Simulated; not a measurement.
# SrO6B2Sb, PBE: a self-consistent calculation at fixed positions

Program: an electronic-structure code (development build), plane waves with its own PAW datasets. The cell is a known structure type with other elements put in, then strained and with its atoms displaced. It was generated, and needn't be a real material.

## Input

Lengths are in Å, energies in eV and positions fractional. Keys for the starting density, mixing and convergence are left out.

```yaml
crystal:
  lattice:
    - [2.567614, 4.435521, 0.028941]
    - [-2.333386, 4.30029, 0.049759]
    - [-2.435012, 1.439749, 5.727039]
  atoms:
    - { symbol: Sr, position: [0.999562, 0.999857, 0.997928] }
    - { symbol: O, position: [0.468007, 0.205845, 0.741135] }
    - { symbol: O, position: [0.325486, 0.728231, 0.738391] }
    - { symbol: O, position: [0.951794, 0.592158, 0.739465] }
    - { symbol: O, position: [0.532384, 0.7941, 0.265897] }
    - { symbol: O, position: [0.67273, 0.281783, 0.26188] }
    - { symbol: O, position: [0.047293, 0.419953, 0.25681] }
    - { symbol: B, position: [0.267122, 0.474853, 0.791086] }
    - { symbol: B, position: [0.737588, 0.525109, 0.215481] }
    - { symbol: Sb, position: [0.501866, 0.997184, 0.501821] }
kpoints:
  mp_grid: { grid: [4, 5, 3], shift: [0.5, 0.0, 0.5] }
magnetization:
  spin_polarized: false
scf:
  occupations: { method: fermi_dirac }
  lower_state_search: "off"
hamiltonian:
  pseudopotentials: { kind: paw }
  xc: pbe
basis:
  ecutwfc: 420
```

## Result

- Free energy: -13749.9083 eV per cell, -1374.9908 eV per atom (its zero depends on the PAW datasets)
- Energy extrapolated to zero smearing: -13749.8728 eV per cell
- Valence electrons: 67
- k-points at the start of the run: 30
- Spin: not polarised

Electrons near each atom are the smooth valence density's integral over a sphere (radii in Å: Sr 1.40, O 0.95, B 1.15, Sb 1.40). The spheres may overlap, only waves up to 11 Å⁻¹ are summed, and the values aren't ionic charges.

| Atom | Electrons |
|---|---|
| Sr 1 | 8.02 |
| O 2 | 5.91 |
| O 3 | 5.91 |
| O 4 | 5.86 |
| O 5 | 5.91 |
| O 6 | 5.92 |
| O 7 | 5.87 |
| B 8 | 5.56 |
| B 9 | 5.68 |
| Sb 10 | 13.16 |

Long-wave Fourier components of the smooth valence density, as its integral over the cell times exp(-iG·r), in electrons:

| h k l | d, Å | Re | Im |
|---|---|---|---|
| 0 0 1 | 5.703 | -5.97 | 0.22 |
| 1 0 0 | 4.237 | -9.87 | 0.17 |
| 1 1 0 | 4.209 | -9.74 | 0.07 |
| 0 1 1 | 4.070 | -9.90 | 0.28 |
| 1 1 1 | 3.916 | 4.96 | 0.33 |
| 1 0 -1 | 3.891 | 5.60 | -0.18 |
| 0 1 0 | 3.727 | 5.24 | 0.56 |
| 1 0 1 | 3.059 | 23.7 | -0.27 |
| 1 1 -1 | 3.026 | 23.3 | 0.26 |
| 0 1 2 | 3.012 | 22.9 | -0.05 |
| 0 0 2 | 2.851 | -15.4 | 0.20 |
| 1 1 2 | 2.717 | 0.45 | 0.21 |
| 1 0 -2 | 2.693 | 0.55 | 0.36 |
| 0 1 -1 | 2.625 | 0.21 | -0.96 |

This state isn't known to be the ground state.
